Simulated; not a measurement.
# Ta4Te4Se4Ga, PBE: a self-consistent calculation at fixed positions

Program: an electronic-structure code (development build), plane waves with its own PAW datasets. The cell is disordered. It was generated, and needn't be a real material.

## Input

Lengths are in Å, energies in eV and positions fractional. Keys for the starting density, mixing and convergence are left out.

```yaml
crystal:
  lattice:
    - [6.900085, -0.593547, -1.804432]
    - [-1.126356, 7.303236, -0.214944]
    - [-0.159767, -1.474309, 7.001204]
  atoms:
    - { symbol: Ta, position: [0.903992, 0.23142, 0.465402] }
    - { symbol: Ta, position: [0.950978, 0.638794, 0.35002] }
    - { symbol: Ta, position: [0.043691, 0.875674, 0.888252] }
    - { symbol: Ta, position: [0.622143, 0.903816, 0.586512] }
    - { symbol: Te, position: [0.476993, 0.578071, 0.170221] }
    - { symbol: Te, position: [0.915504, 0.463592, 0.891259] }
    - { symbol: Te, position: [0.307577, 0.638944, 0.709198] }
    - { symbol: Te, position: [0.243537, 0.039795, 0.394899] }
    - { symbol: Se, position: [0.193894, 0.356706, 0.261282] }
    - { symbol: Se, position: [0.47332, 0.047913, 0.031197] }
    - { symbol: Se, position: [0.833159, 0.160534, 0.015479] }
    - { symbol: Se, position: [0.743798, 0.85406, 0.114951] }
    - { symbol: Ga, position: [0.602852, 0.487444, 0.575311] }
kpoints:
  mp_grid: { grid: [3, 3, 3], shift: [0.0, 0.0, 0.0] }
magnetization:
  spin_polarized: false
scf:
  occupations: { method: fermi_dirac }
  lower_state_search: "off"
hamiltonian:
  pseudopotentials: { kind: paw }
  xc: pbe
basis:
  ecutwfc: 420
```

## Result

- Free energy: -93298.1181 eV per cell, -7176.7783 eV per atom (its zero depends on the PAW datasets)
- Energy extrapolated to zero smearing: -93297.9013 eV per cell
- Valence electrons: 193
- k-points at the start of the run: 14
- Spin: not polarised

Electrons near each atom are the smooth valence density's integral over a sphere (radii in Å: Ta 1.40, Te 1.40, Se 1.40, Ga 1.40). The spheres may overlap, only waves up to 11 Å⁻¹ are summed, and the values aren't ionic charges.

| Atom | Electrons |
|---|---|
| Ta 1 | 10.73 |
| Ta 2 | 10.71 |
| Ta 3 | 10.73 |
| Ta 4 | 10.73 |
| Te 5 | 14.10 |
| Te 6 | 14.13 |
| Te 7 | 14.03 |
| Te 8 | 14.01 |
| Se 9 | 15.07 |
| Se 10 | 14.92 |
| Se 11 | 15.16 |
| Se 12 | 15.07 |
| Ga 13 | 11.79 |

Long-wave Fourier components of the smooth valence density, as its integral over the cell times exp(-iG·r), in electrons:

| h k l | d, Å | Re | Im |
|---|---|---|---|
| 0 1 0 | 6.875 | -0.70 | 4.94 |
| 1 0 0 | 6.617 | 3.92 | 10.4 |
| 0 0 1 | 6.606 | 12.8 | -19.9 |
| 0 1 -1 | 5.697 | 28.4 | 6.00 |
| 1 -1 0 | 5.681 | -2.88 | 22.9 |
| 1 0 -1 | 5.660 | 10.4 | 17.1 |
| 1 1 -1 | 4.380 | -6.22 | -8.77 |
| 1 -1 -1 | 4.359 | -18.5 | 32.8 |
| 1 -1 1 | 4.257 | -5.41 | -16.4 |
| 1 1 0 | 4.188 | -5.21 | -7.95 |
| 0 1 1 | 4.176 | 2.69 | -5.28 |
| 1 0 1 | 4.072 | -2.59 | 16.2 |
| 0 2 -1 | 3.513 | 5.33 | -4.00 |
| 1 -2 0 | 3.504 | -14.9 | -20.6 |

This state isn't known to be the ground state.
